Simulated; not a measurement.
# Ba2Mn2O6, r2SCAN +U: a self-consistent calculation at fixed positions

Program: an electronic-structure code (development build), plane waves with its own PAW datasets. The cell is a known structure type with other elements put in, at an estimated volume. It was generated, and needn't be a real material.

## Input

Lengths are in Å, energies in eV and positions fractional. Keys for the starting density, mixing and convergence are left out.

```yaml
crystal:
  lattice:
    - [7.93626991, 0.0, 0.0]
    - [0.01128747, 3.96811502, 0.0]
    - [0.01128747, 0.01125758, 3.96810506]
  atoms:
    - { symbol: Ba, position: [0.0, 0.0, 0.0] }
    - { symbol: Ba, position: [0.5, 0.0, 0.0] }
    - { symbol: Mn, position: [0.24225, 0.4845, 0.4845] }
    - { symbol: Mn, position: [0.74225, 0.4845, 0.4845] }
    - { symbol: O, position: [0.2543, 0.5086, 0.0175] }
    - { symbol: O, position: [0.7543, 0.5086, 0.0175] }
    - { symbol: O, position: [0.00875, 0.5086, 0.5086] }
    - { symbol: O, position: [0.50875, 0.5086, 0.5086] }
    - { symbol: O, position: [0.2543, 0.0175, 0.5086] }
    - { symbol: O, position: [0.7543, 0.0175, 0.5086] }
kpoints:
  mp_grid: { grid: [3, 5, 5], shift: [0.5, 0.0, 0.0] }
magnetization:
  spin_polarized: true
scf:
  occupations: { method: fermi_dirac, width: 0.0241 }
hamiltonian:
  pseudopotentials: { kind: paw }
  xc: r2scan
  hubbard:
    projectors: all-electron-ortho-atomic
    sites: [{ species: Mn, l: d, u: 5.68, j: 0.71 }]
basis:
  ecutwfc: 500
```

## Result

- Free energy: -23151.6199 eV per cell, -2315.1620 eV per atom (its zero depends on the PAW datasets)
- Energy extrapolated to zero smearing: -23151.6188 eV per cell
- Valence electrons: 86
- k-points at the start of the run: 24
- Spin: collinear
- Total spin moment of the cell: about 6.0 μB

Electrons near each atom are the smooth valence density's integral over a sphere (radii in Å: Ba 1.40, Mn 1.40, O 0.95). The spheres may overlap, only waves up to 11 Å⁻¹ are summed, and the values aren't ionic charges. The spin moments are the program's own, from other spheres that don't overlap.

| Atom | Electrons | Spin moment, μB |
|---|---|---|
| Ba 1 | 7.45 | 0.01 |
| Ba 2 | 7.45 | 0.01 |
| Mn 3 | 15.18 | 3.13 |
| Mn 4 | 15.18 | 3.13 |
| O 5 | 5.71 | -0.21 |
| O 6 | 5.71 | -0.21 |
| O 7 | 5.70 | -0.21 |
| O 8 | 5.70 | -0.21 |
| O 9 | 5.71 | -0.21 |
| O 10 | 5.71 | -0.21 |

Long-wave Fourier components of the smooth valence density, as the integral over the cell of the density times exp(-iG·r), in electrons:

| h k l | d, Å | Re | Im |
|---|---|---|---|
| 2 0 0 | 3.968 | -23.0 | -2.32 |
| 0 1 0 | 3.968 | -23.0 | -2.32 |
| 0 0 1 | 3.968 | -23.0 | -2.32 |
| 0 1 1 | 2.810 | 16.6 | 5.76 |
| 2 0 1 | 2.810 | 16.6 | 5.77 |
| 2 1 0 | 2.810 | 16.6 | 5.77 |
| 2 0 -1 | 2.802 | 16.8 | 0.00 |
| 2 -1 0 | 2.802 | 16.8 | 0.00 |
| 0 1 -1 | 2.802 | 16.7 | 0.00 |
| 2 1 1 | 2.297 | 8.39 | -9.70 |
| 2 -1 -1 | 2.289 | 8.16 | 3.26 |
| 2 1 -1 | 2.289 | 8.17 | -3.26 |
| 2 -1 1 | 2.289 | 8.17 | -3.26 |
| 4 0 0 | 1.984 | 34.0 | 0.23 |

This state isn't known to be the ground state.
